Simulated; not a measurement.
# Hg5Se5, PBE0: a self-consistent calculation at fixed positions

Program: an electronic-structure code (development build), plane waves with its own PAW datasets. The cell is a known structure type with other elements put in, at an estimated volume. It was generated, and needn't be a real material.

## Input

Lengths are in Å, energies in eV and positions fractional. Keys for the starting density, mixing and convergence are left out.

```yaml
crystal:
  lattice:
    - [4.294155, 0.0, 0.0]
    - [-2.147078, 3.718851, 0.0]
    - [0.0, -2.47923, 17.520445]
  atoms:
    - { symbol: Hg, position: [0.0, 0.0, 0.0] }
    - { symbol: Hg, position: [0.73334, 0.46667, 0.20001] }
    - { symbol: Hg, position: [0.46666, 0.93333, 0.39999] }
    - { symbol: Hg, position: [0.86667, 0.73333, 0.6] }
    - { symbol: Hg, position: [0.6, 0.20001, 0.80001] }
    - { symbol: Se, position: [0.05, 0.1, 0.15] }
    - { symbol: Se, position: [0.78334, 0.56667, 0.35001] }
    - { symbol: Se, position: [0.51666, 0.03333, 0.54999] }
    - { symbol: Se, position: [0.91667, 0.83333, 0.75] }
    - { symbol: Se, position: [0.65, 0.30001, 0.95001] }
kpoints:
  mp_grid: { grid: [3, 3, 1], shift: [0, 0, 0] }
magnetization:
  spin_polarized: false
scf:
  occupations: { method: fermi_dirac, width: 0.0957 }
hamiltonian:
  pseudopotentials: { kind: paw }
  xc: pbe0
basis:
  ecutwfc: 420
```

## Result

The hybrid ran on the mesh above. Its free energy and density were then corrected to a 5×5×1 mesh, by adding the change that a PBE run showed between the two meshes.

- Free energy: -96423.9158 eV per cell, -9642.3916 eV per atom (its zero depends on the PAW datasets)
- Valence electrons: 180
- k-points at the start of the run: 4
- Spin: not polarised

Electrons near each atom are the smooth valence density's integral over a sphere (radii in Å: Hg 1.40, Se 1.40). The spheres may overlap, only waves up to 11 Å⁻¹ are summed, and the values aren't ionic charges.

| Atom | Electrons |
|---|---|
| Hg 1 | 18.62 |
| Hg 2 | 18.62 |
| Hg 3 | 18.62 |
| Hg 4 | 18.62 |
| Hg 5 | 18.63 |
| Se 6 | 15.10 |
| Se 7 | 15.11 |
| Se 8 | 15.10 |
| Se 9 | 15.11 |
| Se 10 | 15.11 |

Long-wave Fourier components of the smooth valence density, as its integral over the cell times exp(-iG·r), in electrons:

| h k l | d, Å | Re | Im |
|---|---|---|---|
| 0 1 -1 | 3.710 | 2.21 | -56.2 |
| 1 -1 0 | 3.710 | 2.21 | -56.2 |
| 1 0 0 | 3.710 | 2.21 | 56.2 |
| 0 1 0 | 3.682 | 29.4 | -2.30 |
| 1 -1 1 | 3.682 | 29.4 | -2.30 |
| 1 0 -1 | 3.682 | 29.4 | 2.30 |
| 0 1 -2 | 3.578 | 18.3 | 2.78 |
| 1 -1 -1 | 3.578 | 18.3 | 2.78 |
| 1 0 1 | 3.578 | 18.3 | -2.78 |
| 0 1 1 | 3.506 | -3.33 | -18.1 |
| 1 -1 2 | 3.506 | -3.33 | -18.1 |
| 1 0 -2 | 3.506 | -3.33 | 18.1 |
| 0 0 5 | 3.504 | 69.9 | 59.6 |
| 0 1 -3 | 3.333 | -10.3 | 46.9 |

This state isn't known to be the ground state.
